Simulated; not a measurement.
# P2S2O2, PBE: a self-consistent calculation at fixed positions

Program: an electronic-structure code (development build), plane waves with its own PAW datasets. The cell is a known structure type with other elements put in, then strained and with its atoms displaced. It was generated, and needn't be a real material.

## Input

Lengths are in Å, energies in eV and positions fractional. Keys for the starting density, mixing and convergence are left out.

```yaml
crystal:
  lattice:
    - [3.820575, -0.070045, 0.122161]
    - [-0.070045, 3.751084, -0.050137]
    - [0.213259, -0.087524, 6.57945]
  atoms:
    - { symbol: P, position: [0.251601, 0.231946, 0.214207] }
    - { symbol: P, position: [0.749126, 0.732869, 0.800983] }
    - { symbol: S, position: [0.229254, 0.194497, 0.622437] }
    - { symbol: S, position: [0.71152, 0.762569, 0.36507] }
    - { symbol: O, position: [0.759248, 0.280111, 0.983861] }
    - { symbol: O, position: [0.232823, 0.743854, 0.979063] }
kpoints:
  mp_grid: { grid: [5, 5, 3], shift: [0.5, 0.5, 0.0] }
magnetization:
  spin_polarized: false
scf:
  occupations: { method: fermi_dirac }
  lower_state_search: "off"
hamiltonian:
  pseudopotentials: { kind: paw }
  xc: pbe
basis:
  ecutwfc: 420
```

## Result

- Free energy: -4442.1816 eV per cell, -740.3636 eV per atom (its zero depends on the PAW datasets)
- Energy extrapolated to zero smearing: -4442.0907 eV per cell
- Valence electrons: 34
- k-points at the start of the run: 38
- Spin: not polarised

Electrons near each atom are the smooth valence density's integral over a sphere (radii in Å: P 1.39, S 1.32, O 0.95). The spheres may overlap, only waves up to 11 Å⁻¹ are summed, and the values aren't ionic charges.

| Atom | Electrons |
|---|---|
| P 1 | 3.73 |
| P 2 | 3.90 |
| S 3 | 4.97 |
| S 4 | 4.95 |
| O 5 | 5.40 |
| O 6 | 5.39 |

Long-wave Fourier components of the smooth valence density, as its integral over the cell times exp(-iG·r), in electrons:

| h k l | d, Å | Re | Im |
|---|---|---|---|
| 0 0 1 | 6.568 | 6.38 | 0.94 |
| 1 0 0 | 3.813 | 0.40 | -0.09 |
| 0 1 0 | 3.748 | 0.36 | 0.25 |
| 1 0 1 | 3.392 | 1.59 | 1.33 |
| 0 1 -1 | 3.291 | -2.27 | 0.23 |
| 0 0 2 | 3.284 | 5.54 | 2.37 |
| 0 1 1 | 3.221 | -1.50 | 0.27 |
| 1 0 -1 | 3.210 | 0.21 | -0.49 |
| 1 -1 0 | 2.722 | -1.71 | -0.86 |
| 1 1 0 | 2.626 | 2.09 | -1.81 |
| 1 -1 1 | 2.573 | -8.84 | -1.89 |
| 1 0 2 | 2.570 | -3.55 | -0.68 |
| 0 1 -2 | 2.501 | 3.46 | 0.50 |
| 1 1 1 | 2.461 | 9.33 | 1.37 |

This state isn't known to be the ground state.
